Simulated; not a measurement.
# Li, r2SCAN: a self-consistent calculation at fixed positions

Program: an electronic-structure code (development build), plane waves with its own PAW datasets. The system is an isolated atom, molecule or cluster in a periodic box.

## Input

Lengths are in Å, energies in eV and positions fractional. Keys for the starting density, mixing and convergence are left out.

```yaml
crystal:
  lattice:
    - [10.384703, 0.0, 0.0]
    - [0.0, 10.384703, 0.0]
    - [0.0, 0.0, 10.384703]
  atoms:
    - { symbol: Li, position: [0.5, 0.5, 0.5], spin: 1.0 }
kpoints:
  mp_grid: { grid: [1, 1, 1], shift: [0.0, 0.0, 0.0] }
magnetization:
  spin_polarized: true
scf:
  occupations: { method: fermi_dirac }
hamiltonian:
  pseudopotentials: { kind: paw }
  xc: r2scan
basis:
  ecutwfc: 500
```

## Result

- Free energy: -203.5704 eV per cell, -203.5704 eV per atom (its zero depends on the PAW datasets)
- Energy extrapolated to zero smearing: -203.5704 eV per cell
- Valence electrons: 3
- k-points at the start of the run: 1
- Spin: collinear
- Total spin moment of the cell: about 1.0 μB

Electrons near each atom are the smooth valence density's integral over a sphere (radii in Å: Li 1.40). The spheres may overlap, only waves up to 11 Å⁻¹ are summed, and the values aren't ionic charges. The spin moments are the program's own, from other spheres that don't overlap.

| Atom | Electrons | Spin moment, μB |
|---|---|---|
| Li 1 | 2.21 | 0.99 |

Long-wave Fourier components of the smooth valence density, as its integral over the cell times exp(-iG·r), in electrons:

| h k l | d, Å | Re | Im |
|---|---|---|---|
| 0 0 1 | 10.385 | -2.72 | 0.00 |
| 0 1 0 | 10.385 | -2.72 | 0.00 |
| 1 0 0 | 10.385 | -2.72 | 0.00 |
| 0 1 1 | 7.343 | 2.51 | 0.00 |
| 0 1 -1 | 7.343 | 2.51 | 0.00 |
| 1 0 1 | 7.343 | 2.51 | 0.00 |
| 1 0 -1 | 7.343 | 2.51 | 0.00 |
| 1 1 0 | 7.343 | 2.51 | 0.00 |
| 1 -1 0 | 7.343 | 2.51 | 0.00 |
| 1 1 1 | 5.996 | -2.35 | 0.00 |
| 1 1 -1 | 5.996 | -2.35 | 0.00 |
| 1 -1 1 | 5.996 | -2.35 | 0.00 |
| 1 -1 -1 | 5.996 | -2.35 | 0.00 |
| 0 0 2 | 5.192 | 2.23 | 0.00 |

This state isn't known to be the ground state.
